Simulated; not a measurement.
# InLi2Au, HSE06 with spin-orbit coupling: a self-consistent calculation at fixed positions

Program: an electronic-structure code (development build), plane waves with its own PAW datasets. The cell matches entry 1510190 of the Crystallography Open Database, at 0.971 times its volume per atom.

## Input

Lengths are in Å, energies in eV and positions fractional. Keys for the starting density, mixing and convergence are left out.

```yaml
crystal:
  lattice:
    - [0.0, 3.201108, 3.201108]
    - [3.201108, 0.0, 3.201108]
    - [3.201108, 3.201108, 0.0]
  atoms:
    - { symbol: In, position: [0.0, 0.0, 0.0] }
    - { symbol: Li, position: [0.25, 0.25, 0.25] }
    - { symbol: Au, position: [0.75, 0.75, 0.75] }
    - { symbol: Li, position: [0.5, 0.5, 0.5] }
kpoints:
  mp_grid: { grid: [3, 3, 3], shift: [0, 0, 0] }
magnetization:
  noncollinear: true
  spin_orbit: true
scf:
  occupations: { method: methfessel_paxton, width: 0.0108 }
hamiltonian:
  pseudopotentials: { kind: paw_fr }
  xc: hse06
basis:
  ecutwfc: 420
```

## Result

The hybrid ran on the mesh above. Its free energy and density were then corrected to a 5×5×5 mesh, by adding the change that a PBE run showed between the two meshes.

- Free energy: -19176.9497 eV per cell, -4794.2374 eV per atom (its zero depends on the PAW datasets)
- Valence electrons: 38
- k-points at the start of the run: 4
- Spin: spinor wavefunctions, with every site's spin moment under 0.01 μB

Electrons near each atom are the smooth valence density's integral over a sphere (radii in Å: In 1.40, Li 1.40, Au 1.40). The spheres may overlap, only waves up to 11 Å⁻¹ are summed, and the values aren't ionic charges.

| Atom | Electrons |
|---|---|
| In 1 | 11.59 |
| Li 2 | 2.77 |
| Au 3 | 17.96 |
| Li 4 | 2.81 |

Long-wave Fourier components of the smooth valence density, as its integral over the cell times exp(-iG·r), in electrons:

| h k l | d, Å | Re | Im |
|---|---|---|---|
| 0 0 1 | 3.696 | 6.77 | 11.6 |
| 0 1 0 | 3.696 | 6.77 | 11.6 |
| 1 0 0 | 3.696 | 6.77 | 11.6 |
| 1 1 1 | 3.696 | 6.77 | -11.6 |
| 0 1 1 | 3.201 | -4.37 | 0.00 |
| 1 0 1 | 3.201 | -4.37 | 0.00 |
| 1 1 0 | 3.201 | -4.37 | 0.00 |
| 0 1 -1 | 2.264 | 17.2 | 0.00 |
| 1 0 -1 | 2.264 | 17.2 | 0.00 |
| 1 1 2 | 2.264 | 17.2 | 0.00 |
| 1 2 1 | 2.264 | 17.2 | 0.00 |
| 1 -1 0 | 2.264 | 17.2 | 0.00 |
| 2 1 1 | 2.264 | 17.2 | 0.00 |
| 0 1 2 | 1.930 | 3.04 | -5.10 |

This state isn't known to be the ground state.
